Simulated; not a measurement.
# Cr2As2, PBE +U: a self-consistent calculation at fixed positions

Program: an electronic-structure code (development build), plane waves with its own PAW datasets. The cell is a known structure type with other elements put in, at an estimated volume. It was generated, and needn't be a real material.

## Input

Lengths are in Å, energies in eV and positions fractional. Keys for the starting density, mixing and convergence are left out.

```yaml
crystal:
  lattice:
    - [2.59701297, 2.59701297, 0.0]
    - [-2.59701297, 2.59701297, 0.0]
    - [0.0, 0.0, 5.19402594]
  atoms:
    - { symbol: Cr, position: [0.0, 0.0, 0.0], spin: 3.0 }
    - { symbol: Cr, position: [0.5, 0.5, 0.5], spin: 3.0 }
    - { symbol: As, position: [0.0, 0.0, 0.5] }
    - { symbol: As, position: [0.5, 0.5, 0.0] }
kpoints:
  mp_grid: { grid: [5, 5, 4], shift: [0.5, 0.5, 0.5] }
magnetization:
  spin_polarized: true
scf:
  occupations: { method: fermi_dirac, width: 0.0641 }
hamiltonian:
  pseudopotentials: { kind: paw }
  xc: pbe
  hubbard:
    projectors: all-electron-ortho-atomic
    sites: [{ species: Cr, l: d, u_eff: 2.01 }]
basis:
  ecutwfc: 420
```

## Result

- Free energy: -16465.3697 eV per cell, -4116.3424 eV per atom (its zero depends on the PAW datasets)
- Energy extrapolated to zero smearing: -16465.3544 eV per cell
- Valence electrons: 58
- k-points at the start of the run: 12
- Spin: collinear
- Total spin moment of the cell: about 6.2 μB

Electrons near each atom are the smooth valence density's integral over a sphere (radii in Å: Cr 1.40, As 1.40). The spheres may overlap, only waves up to 11 Å⁻¹ are summed, and the values aren't ionic charges. The spin moments are the program's own, from other spheres that don't overlap.

| Atom | Electrons | Spin moment, μB |
|---|---|---|
| Cr 1 | 13.21 | 3.20 |
| Cr 2 | 13.21 | 3.20 |
| As 3 | 14.22 | -0.28 |
| As 4 | 14.22 | -0.28 |

Long-wave Fourier components of the smooth valence density, as the integral over the cell of the density times exp(-iG·r), in electrons:

| h k l | d, Å | Re | Im |
|---|---|---|---|
| 0 1 1 | 2.999 | -1.40 | 0.00 |
| 0 1 -1 | 2.999 | -1.40 | 0.00 |
| 1 0 1 | 2.999 | -1.40 | 0.00 |
| 1 0 -1 | 2.999 | -1.40 | 0.00 |
| 0 0 2 | 2.597 | 35.0 | 0.00 |
| 1 1 0 | 2.597 | 35.0 | 0.00 |
| 1 -1 0 | 2.597 | 35.0 | 0.00 |
| 0 2 0 | 1.836 | 25.1 | 0.00 |
| 1 1 2 | 1.836 | 25.1 | 0.00 |
| 1 1 -2 | 1.836 | 25.1 | 0.00 |
| 1 -1 2 | 1.836 | 25.1 | 0.00 |
| 1 -1 -2 | 1.836 | 25.1 | 0.00 |
| 2 0 0 | 1.836 | 25.1 | 0.00 |
| 0 1 3 | 1.566 | -0.96 | 0.00 |

This state isn't known to be the ground state.
